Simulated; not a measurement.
# Rh3BTb, r2SCAN: a self-consistent calculation at fixed positions

Program: an electronic-structure code (development build), plane waves with its own PAW datasets. The cell is a slab in vacuum. It was generated, and needn't be a real material.

## Input

Lengths are in Å, energies in eV and positions fractional. Keys for the starting density, mixing and convergence are left out.

```yaml
crystal:
  lattice:
    - [4.23771, 0.0, 0.0]
    - [-0.104768, -4.156184, 0.0]
    - [0.0, 0.0, 19.57375481]
  atoms:
    - { symbol: Rh, position: [0.032155, 0.498644, 0.55458547] }
    - { symbol: Rh, position: [0.55049, 0.026024, 0.55515822] }
    - { symbol: Rh, position: [0.519197, 0.511613, 0.4519594] }
    - { symbol: B, position: [0.579223, 0.457364, 0.56574505] }
    - { symbol: Tb, position: [0.995405, 0.037058, 0.43425496] }
kpoints:
  mp_grid: { grid: [4, 4, 1], shift: [0.0, 0.5, 0.0] }
magnetization:
  spin_polarized: false
scf:
  occupations: { method: fermi_dirac }
hamiltonian:
  pseudopotentials: { kind: paw }
  xc: r2scan
efield:
  axis: 3
  dipole_correction: true
basis:
  ecutwfc: 500
```

## Result

- Free energy: -29352.0588 eV per cell, -5870.4118 eV per atom (its zero depends on the PAW datasets)
- Energy extrapolated to zero smearing: -29351.9488 eV per cell
- Valence electrons: 73
- k-points at the start of the run: 8
- Spin: not polarised

Electrons near each atom are the smooth valence density's integral over a sphere (radii in Å: Rh 1.40, B 1.15, Tb 1.40). The spheres may overlap, only waves up to 11 Å⁻¹ are summed, and the values aren't ionic charges.

| Atom | Electrons |
|---|---|
| Rh 1 | 16.29 |
| Rh 2 | 16.41 |
| Rh 3 | 16.21 |
| B 4 | 3.43 |
| Tb 5 | 16.75 |

Long-wave Fourier components of the smooth valence density, as its integral over the cell times exp(-iG·r), in electrons:

| h k l | d, Å | Re | Im |
|---|---|---|---|
| 0 0 1 | 19.574 | -67.5 | 0.08 |
| 0 0 2 | 9.787 | 52.4 | -0.36 |
| 0 0 3 | 6.525 | -31.5 | 0.83 |
| 0 0 4 | 4.893 | 9.22 | -1.39 |
| 1 0 0 | 4.236 | -0.41 | 4.52 |
| 0 1 0 | 4.156 | -1.59 | -5.18 |
| 1 0 1 | 4.141 | 0.54 | -6.44 |
| 1 0 -1 | 4.141 | 1.07 | -1.94 |
| 0 1 1 | 4.066 | 1.92 | 2.47 |
| 0 1 -1 | 4.066 | 1.94 | 6.97 |
| 0 0 5 | 3.915 | 10.3 | 1.88 |
| 1 0 2 | 3.888 | -1.44 | 6.99 |
| 1 0 -2 | 3.888 | -2.32 | -0.44 |
| 0 1 2 | 3.825 | -2.85 | 0.29 |

This state isn't known to be the ground state.
